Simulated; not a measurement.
# LaZn5, r2SCAN: a self-consistent calculation at fixed positions

Program: an electronic-structure code (development build), plane waves with its own PAW datasets. The cell matches entry 2233312 of the Crystallography Open Database, at 1.038 times its volume per atom.

## Input

Lengths are in Å, energies in eV and positions fractional. Keys for the starting density, mixing and convergence are left out.

```yaml
crystal:
  lattice:
    - [5.5337899, 0.0, 0.0]
    - [-2.76689495, 4.79240745, 0.0]
    - [0.0, 0.0, 4.31067389]
  atoms:
    - { symbol: La, position: [0.0, 0.0, 0.0] }
    - { symbol: Zn, position: [0.3333, 0.6667, 0.0] }
    - { symbol: Zn, position: [0.6666, 0.3333, 0.0] }
    - { symbol: Zn, position: [0.5, 0.0, 0.5] }
    - { symbol: Zn, position: [0.5, 0.5, 0.5] }
    - { symbol: Zn, position: [0.0, 0.5, 0.5] }
kpoints:
  mp_grid: { grid: [4, 4, 4], shift: [0.0, 0.0, 0.5] }
magnetization:
  spin_polarized: false
scf:
  occupations: { method: fermi_dirac }
  lower_state_search: "off"
hamiltonian:
  pseudopotentials: { kind: paw }
  xc: r2scan
basis:
  ecutwfc: 500
```

## Result

- Free energy: -22895.0004 eV per cell, -3815.8334 eV per atom (its zero depends on the PAW datasets)
- Energy extrapolated to zero smearing: -22894.9554 eV per cell
- Valence electrons: 71
- k-points at the start of the run: 14
- Spin: not polarised

Electrons near each atom are the smooth valence density's integral over a sphere (radii in Å: La 1.40, Zn 1.40). The spheres may overlap, only waves up to 11 Å⁻¹ are summed, and the values aren't ionic charges.

| Atom | Electrons |
|---|---|
| La 1 | 8.17 |
| Zn 2 | 11.38 |
| Zn 3 | 11.38 |
| Zn 4 | 11.29 |
| Zn 5 | 11.29 |
| Zn 6 | 11.29 |

Long-wave Fourier components of the smooth valence density, as its integral over the cell times exp(-iG·r), in electrons:

| h k l | d, Å | Re | Im |
|---|---|---|---|
| 0 1 0 | 4.792 | -13.5 | 0.00 |
| 1 0 0 | 4.792 | -13.5 | 0.00 |
| 1 -1 0 | 4.792 | -13.5 | 0.00 |
| 0 0 1 | 4.311 | -3.61 | 0.00 |
| 0 1 1 | 3.205 | 4.35 | 0.00 |
| 0 1 -1 | 3.205 | 4.35 | 0.00 |
| 1 0 1 | 3.205 | 4.35 | 0.00 |
| 1 0 -1 | 3.205 | 4.35 | 0.00 |
| 1 -1 1 | 3.205 | 4.35 | 0.00 |
| 1 -1 -1 | 3.205 | 4.35 | 0.00 |
| 1 1 0 | 2.767 | 11.4 | 0.01 |
| 1 -2 0 | 2.767 | 11.4 | 0.01 |
| 2 -1 0 | 2.767 | 11.4 | 0.01 |
| 0 2 0 | 2.396 | 17.1 | 0.00 |

This state isn't known to be the ground state.
